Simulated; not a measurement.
# GaV4Se8, r2SCAN: a self-consistent calculation at fixed positions

Program: an electronic-structure code (development build), plane waves with its own PAW datasets. The cell is strained, with displaced atoms. It was generated, and needn't be a real material.

## Input

Lengths are in Å, energies in eV and positions fractional. Keys for the starting density, mixing and convergence are left out.

```yaml
crystal:
  lattice:
    - [-0.001427, 4.944465, 4.94943]
    - [4.942208, -0.001307, 4.94931]
    - [4.944715, 4.946851, -0.003813]
  atoms:
    - { symbol: Ga, position: [0.98355, 0.002347, 0.990526] }
    - { symbol: V, position: [0.605485, 0.595409, 0.609991] }
    - { symbol: V, position: [0.205416, 0.595874, 0.609283] }
    - { symbol: V, position: [0.603358, 0.614968, 0.18237] }
    - { symbol: V, position: [0.588853, 0.196784, 0.606144] }
    - { symbol: Se, position: [0.367679, 0.365379, 0.379256] }
    - { symbol: Se, position: [0.898779, 0.357323, 0.373925] }
    - { symbol: Se, position: [0.391444, 0.353612, 0.88549] }
    - { symbol: Se, position: [0.383501, 0.882765, 0.371632] }
    - { symbol: Se, position: [0.877717, 0.849432, 0.855186] }
    - { symbol: Se, position: [0.412081, 0.851659, 0.868311] }
    - { symbol: Se, position: [0.852657, 0.872831, 0.414872] }
    - { symbol: Se, position: [0.864106, 0.417393, 0.84818] }
kpoints:
  mp_grid: { grid: [3, 3, 3], shift: [0.0, 0.0, 0.5] }
magnetization:
  spin_polarized: false
scf:
  occupations: { method: fermi_dirac }
  lower_state_search: "off"
hamiltonian:
  pseudopotentials: { kind: paw }
  xc: r2scan
basis:
  ecutwfc: 500
```

## Result

- Free energy: -59293.3405 eV per cell, -4561.0262 eV per atom (its zero depends on the PAW datasets)
- Energy extrapolated to zero smearing: -59293.2135 eV per cell
- Valence electrons: 193
- k-points at the start of the run: 14
- Spin: not polarised

Electrons near each atom are the smooth valence density's integral over a sphere (radii in Å: Ga 1.40, V 1.40, Se 1.40). The spheres may overlap, only waves up to 11 Å⁻¹ are summed, and the values aren't ionic charges.

| Atom | Electrons |
|---|---|
| Ga 1 | 12.34 |
| V 2 | 12.65 |
| V 3 | 12.62 |
| V 4 | 12.49 |
| V 5 | 12.72 |
| Se 6 | 15.38 |
| Se 7 | 15.25 |
| Se 8 | 15.51 |
| Se 9 | 15.42 |
| Se 10 | 15.33 |
| Se 11 | 15.24 |
| Se 12 | 15.20 |
| Se 13 | 15.26 |

Long-wave Fourier components of the smooth valence density, as its integral over the cell times exp(-iG·r), in electrons:

| h k l | d, Å | Re | Im |
|---|---|---|---|
| 0 0 1 | 5.716 | -15.3 | 16.9 |
| 1 0 0 | 5.712 | -16.6 | 14.0 |
| 0 1 0 | 5.712 | -13.9 | 11.9 |
| 1 1 1 | 5.710 | -13.7 | -9.89 |
| 1 1 0 | 4.951 | 10.6 | 0.93 |
| 1 0 1 | 4.946 | 10.8 | 1.67 |
| 0 1 1 | 4.944 | 11.3 | -0.19 |
| 0 1 -1 | 3.501 | 13.5 | 6.43 |
| 1 0 -1 | 3.500 | 13.7 | 0.68 |
| 2 1 1 | 3.498 | 13.8 | 3.56 |
| 1 1 2 | 3.497 | 13.3 | 1.85 |
| 1 2 1 | 3.497 | 14.1 | 0.52 |
| 1 -1 0 | 3.496 | 15.0 | 1.37 |
| 1 1 -1 | 2.986 | 18.5 | -12.0 |

This state isn't known to be the ground state.
